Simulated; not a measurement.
# Sb2Mn2Rb2, PBE0: a self-consistent calculation at fixed positions

Program: an electronic-structure code (development build), plane waves with its own PAW datasets. The cell is a known structure type with other elements put in, then strained and with its atoms displaced. It was generated, and needn't be a real material.

## Input

Lengths are in Å, energies in eV and positions fractional. Keys for the starting density, mixing and convergence are left out.

```yaml
crystal:
  lattice:
    - [4.471083, -0.006038, -0.006815]
    - [-0.006038, 4.476936, 0.00714]
    - [-0.01249, 0.013086, 8.216687]
  atoms:
    - { symbol: Sb, position: [0.984852, 0.501569, 0.192419] }
    - { symbol: Sb, position: [0.511216, 0.989421, 0.8198] }
    - { symbol: Mn, position: [0.00297, 0.00829, 0.02341], spin: 4.5 }
    - { symbol: Mn, position: [0.450021, 0.511589, 0.999342], spin: -4.5 }
    - { symbol: Rb, position: [0.049603, 0.501866, 0.632115] }
    - { symbol: Rb, position: [0.556563, 0.979269, 0.360926] }
kpoints:
  mp_grid: { grid: [4, 4, 3], shift: [0, 0, 0] }
magnetization:
  spin_polarized: true
scf:
  occupations: { method: fermi_dirac }
hamiltonian:
  pseudopotentials: { kind: paw }
  xc: pbe0
basis:
  ecutwfc: 420
```

## Result

- Free energy: -27313.9710 eV per cell, -4552.3285 eV per atom (its zero depends on the PAW datasets)
- Energy extrapolated to zero smearing: -27313.9710 eV per cell
- Valence electrons: 78
- k-points at the start of the run: 26
- Spin: collinear
- Total spin moment of the cell: about 0.0 μB

Electrons near each atom are the smooth valence density's integral over a sphere (radii in Å: Sb 1.40, Mn 1.40, Rb 1.40). The spheres may overlap, only waves up to 11 Å⁻¹ are summed, and the values aren't ionic charges. The spin moments are the program's own, from other spheres that don't overlap.

| Atom | Electrons | Spin moment, μB |
|---|---|---|
| Sb 1 | 13.44 | 0.00 |
| Sb 2 | 13.36 | 0.00 |
| Mn 3 | 14.10 | 4.24 |
| Mn 4 | 14.11 | -4.24 |
| Rb 5 | 7.50 | 0.00 |
| Rb 6 | 7.53 | 0.00 |

Long-wave Fourier components of the smooth valence density, as the integral over the cell of the density times exp(-iG·r), in electrons:

| h k l | d, Å | Re | Im |
|---|---|---|---|
| 0 0 1 | 8.217 | 28.6 | -2.64 |
| 0 1 0 | 4.477 | -0.07 | 2.01 |
| 1 0 0 | 4.471 | 0.68 | -1.90 |
| 0 0 2 | 4.108 | 6.30 | -2.24 |
| 0 1 1 | 3.937 | 0.71 | 10.2 |
| 1 0 -1 | 3.932 | -3.51 | 10.7 |
| 0 1 -1 | 3.926 | 1.01 | -9.95 |
| 1 0 1 | 3.922 | 2.41 | -17.2 |
| 1 -1 0 | 3.168 | -6.34 | 8.06 |
| 1 1 0 | 3.159 | -6.31 | 3.42 |
| 0 1 2 | 3.032 | -0.84 | 17.7 |
| 1 0 -2 | 3.030 | 2.12 | 19.2 |
| 0 1 -2 | 3.022 | 1.29 | -18.3 |
| 1 0 2 | 3.021 | -3.27 | -28.3 |

This state isn't known to be the ground state.
